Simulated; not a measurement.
# Ni2Zn6, r2SCAN: a self-consistent calculation at fixed positions

Program: an electronic-structure code (development build), plane waves with its own PAW datasets. The cell is a known structure type with other elements put in, at an estimated volume. It was generated, and needn't be a real material.

## Input

Lengths are in Å, energies in eV and positions fractional. Keys for the starting density, mixing and convergence are left out.

```yaml
crystal:
  lattice:
    - [0.0, 3.752562, 0.0]
    - [3.752562, 0.0, 0.0]
    - [1.876281, 1.876281, -7.741639]
  atoms:
    - { symbol: Ni, position: [0.11755, 0.11755, 0.7649] }
    - { symbol: Ni, position: [0.88245, 0.88245, 0.2351] }
    - { symbol: Zn, position: [0.5, 0.0, 0.0] }
    - { symbol: Zn, position: [0.0, 0.5, 0.0] }
    - { symbol: Zn, position: [0.75, 0.25, 0.5] }
    - { symbol: Zn, position: [0.25, 0.75, 0.5] }
    - { symbol: Zn, position: [0.62872, 0.62872, 0.74256] }
    - { symbol: Zn, position: [0.37128, 0.37128, 0.25744] }
kpoints:
  mp_grid: { grid: [5, 5, 3], shift: [0.5, 0.5, 0.5] }
magnetization:
  spin_polarized: false
scf:
  occupations: { method: fermi_dirac }
  lower_state_search: "off"
hamiltonian:
  pseudopotentials: { kind: paw }
  xc: r2scan
basis:
  ecutwfc: 500
```

## Result

- Free energy: -31645.6505 eV per cell, -3955.7063 eV per atom (its zero depends on the PAW datasets)
- Energy extrapolated to zero smearing: -31645.5905 eV per cell
- Valence electrons: 108
- k-points at the start of the run: 24
- Spin: not polarised

Electrons near each atom are the smooth valence density's integral over a sphere (radii in Å: Ni 1.38, Zn 1.40). The spheres may overlap, only waves up to 11 Å⁻¹ are summed, and the values aren't ionic charges.

| Atom | Electrons |
|---|---|
| Ni 1 | 17.60 |
| Ni 2 | 17.60 |
| Zn 3 | 11.49 |
| Zn 4 | 11.49 |
| Zn 5 | 11.43 |
| Zn 6 | 11.43 |
| Zn 7 | 11.43 |
| Zn 8 | 11.43 |

Long-wave Fourier components of the smooth valence density, as its integral over the cell times exp(-iG·r), in electrons:

| h k l | d, Å | Re | Im |
|---|---|---|---|
| 0 0 1 | 7.742 | 2.17 | 0.00 |
| 0 0 2 | 3.871 | -10.6 | 0.00 |
| 0 1 0 | 3.647 | 9.10 | 0.00 |
| 0 1 1 | 3.647 | 9.10 | 0.00 |
| 1 0 0 | 3.647 | 9.10 | 0.00 |
| 1 0 1 | 3.647 | 9.10 | 0.00 |
| 0 1 2 | 3.035 | -3.66 | 0.00 |
| 0 1 -1 | 3.035 | -3.66 | 0.00 |
| 1 0 2 | 3.035 | -3.66 | 0.00 |
| 1 0 -1 | 3.035 | -3.66 | 0.00 |
| 1 1 1 | 2.654 | 9.85 | 0.00 |
| 1 -1 0 | 2.654 | 9.85 | 0.00 |
| 0 0 3 | 2.580 | -4.83 | 0.00 |
| 1 1 0 | 2.510 | 1.60 | 0.00 |

This state isn't known to be the ground state.
